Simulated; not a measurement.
# Sc2Si2N2, r2SCAN0: a self-consistent calculation at fixed positions

Program: an electronic-structure code (development build), plane waves with its own PAW datasets. The cell is a known structure type with other elements put in, at an estimated volume. It was generated, and needn't be a real material.

## Input

Lengths are in Å, energies in eV and positions fractional. Keys for the starting density, mixing and convergence are left out.

```yaml
crystal:
  lattice:
    - [3.706626, 0.0, 0.0]
    - [1.853313, -6.114108, 0.0]
    - [0.0, 0.0, -3.438123]
  atoms:
    - { symbol: Sc, position: [0.1386, 0.7228, 0.75] }
    - { symbol: Sc, position: [0.8614, 0.2772, 0.25] }
    - { symbol: Si, position: [0.4624, 0.0752, 0.75] }
    - { symbol: Si, position: [0.5376, 0.9248, 0.25] }
    - { symbol: "N", position: [0.3357, 0.3286, 0.75] }
    - { symbol: "N", position: [0.6643, 0.6714, 0.25] }
kpoints:
  mp_grid: { grid: [3, 2, 3], shift: [0, 0, 0] }
magnetization:
  spin_polarized: false
scf:
  occupations: { method: cold, width: 0.0943 }
hamiltonian:
  pseudopotentials: { kind: paw }
  xc: r2scan0
basis:
  ecutwfc: 500
```

## Result

The hybrid ran on the mesh above. Its free energy and density were then corrected to a 5×3×5 mesh, by adding the change that an r2SCAN run showed between the two meshes.

- Free energy: -6328.6812 eV per cell, -1054.7802 eV per atom (its zero depends on the PAW datasets)
- Valence electrons: 40
- k-points at the start of the run: 8
- Spin: not polarised

Electrons near each atom are the smooth valence density's integral over a sphere (radii in Å: Sc 1.40, Si 1.40, N 1.02). The spheres may overlap, only waves up to 11 Å⁻¹ are summed, and the values aren't ionic charges.

| Atom | Electrons |
|---|---|
| Sc 1 | 9.43 |
| Sc 2 | 9.43 |
| Si 3 | 5.70 |
| Si 4 | 5.70 |
| N 5 | 5.13 |
| N 6 | 5.13 |

Long-wave Fourier components of the smooth valence density, as its integral over the cell times exp(-iG·r), in electrons:

| h k l | d, Å | Re | Im |
|---|---|---|---|
| 0 1 0 | 6.114 | -2.15 | 0.00 |
| 1 0 0 | 3.547 | 1.84 | 0.00 |
| 1 1 0 | 3.547 | 1.84 | 0.00 |
| 0 2 0 | 3.057 | -14.0 | 0.00 |
| 0 1 1 | 2.997 | -5.27 | 0.00 |
| 0 1 -1 | 2.997 | 5.27 | 0.00 |
| 1 2 0 | 2.742 | -4.71 | 0.00 |
| 1 -1 0 | 2.742 | -4.71 | 0.00 |
| 1 0 1 | 2.469 | 13.2 | 0.00 |
| 1 0 -1 | 2.469 | -13.2 | 0.00 |
| 1 1 1 | 2.469 | -13.2 | 0.00 |
| 1 1 -1 | 2.469 | 13.2 | 0.00 |
| 0 2 1 | 2.285 | -0.80 | 0.00 |
| 0 2 -1 | 2.285 | 0.80 | 0.00 |

This state isn't known to be the ground state.
